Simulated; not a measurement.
# Tb4S2O4, r2SCAN: a self-consistent calculation at fixed positions

Program: an electronic-structure code (development build), plane waves with its own PAW datasets. The cell is a known structure type with other elements put in, at an estimated volume. It was generated, and needn't be a real material.

## Input

Lengths are in Å, energies in eV and positions fractional. Keys for the starting density, mixing and convergence are left out.

```yaml
crystal:
  lattice:
    - [2.00301283, 3.46931853, 0.0]
    - [-2.00301283, 3.46931853, 0.0]
    - [0.0, 0.0, 13.85124227]
  atoms:
    - { symbol: Tb, position: [0.3333, 0.3334, 0.145] }
    - { symbol: Tb, position: [0.3333, 0.3334, 0.645] }
    - { symbol: Tb, position: [0.6667, 0.6666, 0.355] }
    - { symbol: Tb, position: [0.6667, 0.6666, 0.855] }
    - { symbol: S, position: [0.0, 0.0, 0.0] }
    - { symbol: S, position: [0.0, 0.0, 0.5] }
    - { symbol: O, position: [0.3333, 0.3334, 0.32] }
    - { symbol: O, position: [0.3333, 0.3334, 0.82] }
    - { symbol: O, position: [0.6667, 0.6666, 0.18] }
    - { symbol: O, position: [0.6667, 0.6666, 0.68] }
kpoints:
  mp_grid: { grid: [5, 5, 2], shift: [0.0, 0.0, 0.0] }
magnetization:
  spin_polarized: true
scf:
  occupations: { method: fermi_dirac }
hamiltonian:
  pseudopotentials: { kind: paw }
  xc: r2scan
basis:
  ecutwfc: 500
```

## Result

- Free energy: -43936.4642 eV per cell, -4393.6464 eV per atom (its zero depends on the PAW datasets)
- Energy extrapolated to zero smearing: -43936.4570 eV per cell
- Valence electrons: 112
- k-points at the start of the run: 26 (the crystal's symmetry wasn't imposed)
- Spin: collinear
- Total spin moment of the cell: about 0.0 μB

Electrons near each atom are the smooth valence density's integral over a sphere (radii in Å: Tb 1.40, S 1.32, O 0.95). The spheres may overlap, only waves up to 11 Å⁻¹ are summed, and the values aren't ionic charges. The spin moments are the program's own, from other spheres that don't overlap.

| Atom | Electrons | Spin moment, μB |
|---|---|---|
| Tb 1 | 16.58 | -5.91 |
| Tb 2 | 16.58 | -5.91 |
| Tb 3 | 16.58 | 5.91 |
| Tb 4 | 16.58 | 5.91 |
| S 5 | 5.34 | 0.00 |
| S 6 | 5.34 | 0.00 |
| O 7 | 5.69 | -0.01 |
| O 8 | 5.69 | -0.01 |
| O 9 | 5.69 | 0.01 |
| O 10 | 5.69 | 0.01 |

Long-wave Fourier components of the smooth valence density, as its integral over the cell times exp(-iG·r), in electrons:

| h k l | d, Å | Re | Im |
|---|---|---|---|
| 0 0 2 | 6.926 | -20.7 | 0.00 |
| 0 1 0 | 3.469 | -28.8 | 0.00 |
| 1 0 0 | 3.469 | -28.8 | 0.00 |
| 1 1 0 | 3.469 | -28.8 | 0.00 |
| 0 0 4 | 3.463 | -41.4 | 0.00 |
| 1 0 2 | 3.102 | -9.32 | 0.00 |
| 1 0 -2 | 3.102 | 44.6 | 0.00 |
| 0 1 2 | 3.102 | -9.30 | 0.00 |
| 0 1 -2 | 3.102 | 44.6 | 0.00 |
| 1 1 2 | 3.102 | 44.6 | 0.00 |
| 1 1 -2 | 3.102 | -9.32 | 0.00 |
| 0 1 4 | 2.451 | 24.7 | 0.00 |
| 0 1 -4 | 2.451 | 18.7 | 0.00 |
| 1 0 4 | 2.451 | 24.6 | 0.00 |

This state isn't known to be the ground state. An open f shell has many self-consistent states, and a run often ends in a higher one.
